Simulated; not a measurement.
# Ca2Ir2O6, a composed functional: a self-consistent calculation at fixed positions

Program: an electronic-structure code (development build), plane waves with its own PAW datasets. The cell matches entry 9010481 of the Crystallography Open Database, at 1.034 times its volume per atom.

## Input

Lengths are in Å, energies in eV and positions fractional. Keys for the starting density, mixing and convergence are left out.

```yaml
crystal:
  lattice:
    - [1.59131027, 4.98826624, 0.0]
    - [1.59131027, -4.98826624, 0.0]
    - [0.0, 0.0, -7.383979]
  atoms:
    - { symbol: Ca, position: [0.7492, 0.2508, 0.75] }
    - { symbol: Ca, position: [0.2508, 0.7492, 0.25] }
    - { symbol: Ir, position: [0.0, 0.0, 0.0] }
    - { symbol: Ir, position: [0.0, 0.0, 0.5] }
    - { symbol: O, position: [0.0779, 0.9221, 0.75] }
    - { symbol: O, position: [0.9221, 0.0779, 0.25] }
    - { symbol: O, position: [0.3658, 0.6342, 0.5548] }
    - { symbol: O, position: [0.6342, 0.3658, 0.0548] }
    - { symbol: O, position: [0.6342, 0.3658, 0.4452] }
    - { symbol: O, position: [0.3658, 0.6342, 0.9452] }
kpoints:
  mp_grid: { grid: [6, 6, 3], shift: [0.0, 0.0, 0.0] }
magnetization:
  spin_polarized: false
scf:
  occupations: { method: fermi_dirac }
  lower_state_search: "off"
hamiltonian:
  pseudopotentials: { kind: paw }
  xc: { exchange: r2scan, correlation: pbe }
basis:
  ecutwfc: 500
```

## Result

- Free energy: -30951.8269 eV per cell, -3095.1827 eV per atom (its zero depends on the PAW datasets)
- Energy extrapolated to zero smearing: -30951.7241 eV per cell
- Valence electrons: 90
- k-points at the start of the run: 26
- Spin: not polarised

Electrons near each atom are the smooth valence density's integral over a sphere (radii in Å: Ca 1.40, Ir 1.40, O 0.95). The spheres may overlap, only waves up to 11 Å⁻¹ are summed, and the values aren't ionic charges.

| Atom | Electrons |
|---|---|
| Ca 1 | 8.58 |
| Ca 2 | 8.58 |
| Ir 3 | 16.08 |
| Ir 4 | 16.08 |
| O 5 | 5.76 |
| O 6 | 5.76 |
| O 7 | 5.68 |
| O 8 | 5.68 |
| O 9 | 5.68 |
| O 10 | 5.68 |

Long-wave Fourier components of the smooth valence density, as its integral over the cell times exp(-iG·r), in electrons:

| h k l | d, Å | Re | Im |
|---|---|---|---|
| 1 -1 0 | 4.988 | 15.3 | 0.00 |
| 1 -1 1 | 4.133 | 1.73 | 0.00 |
| 1 -1 -1 | 4.133 | -1.73 | 0.00 |
| 0 0 2 | 3.692 | 15.4 | 0.00 |
| 0 1 0 | 3.032 | 15.6 | 0.00 |
| 1 0 0 | 3.032 | 15.6 | 0.00 |
| 1 -1 2 | 2.968 | 23.9 | 0.00 |
| 1 -1 -2 | 2.968 | 23.9 | 0.00 |
| 0 1 1 | 2.805 | 2.25 | 0.00 |
| 0 1 -1 | 2.805 | -2.25 | 0.00 |
| 1 0 1 | 2.805 | -2.25 | 0.00 |
| 1 0 -1 | 2.805 | 2.25 | 0.00 |
| 2 -2 0 | 2.494 | 7.26 | 0.00 |
| 2 -2 1 | 2.363 | 7.65 | 0.00 |

This state isn't known to be the ground state.
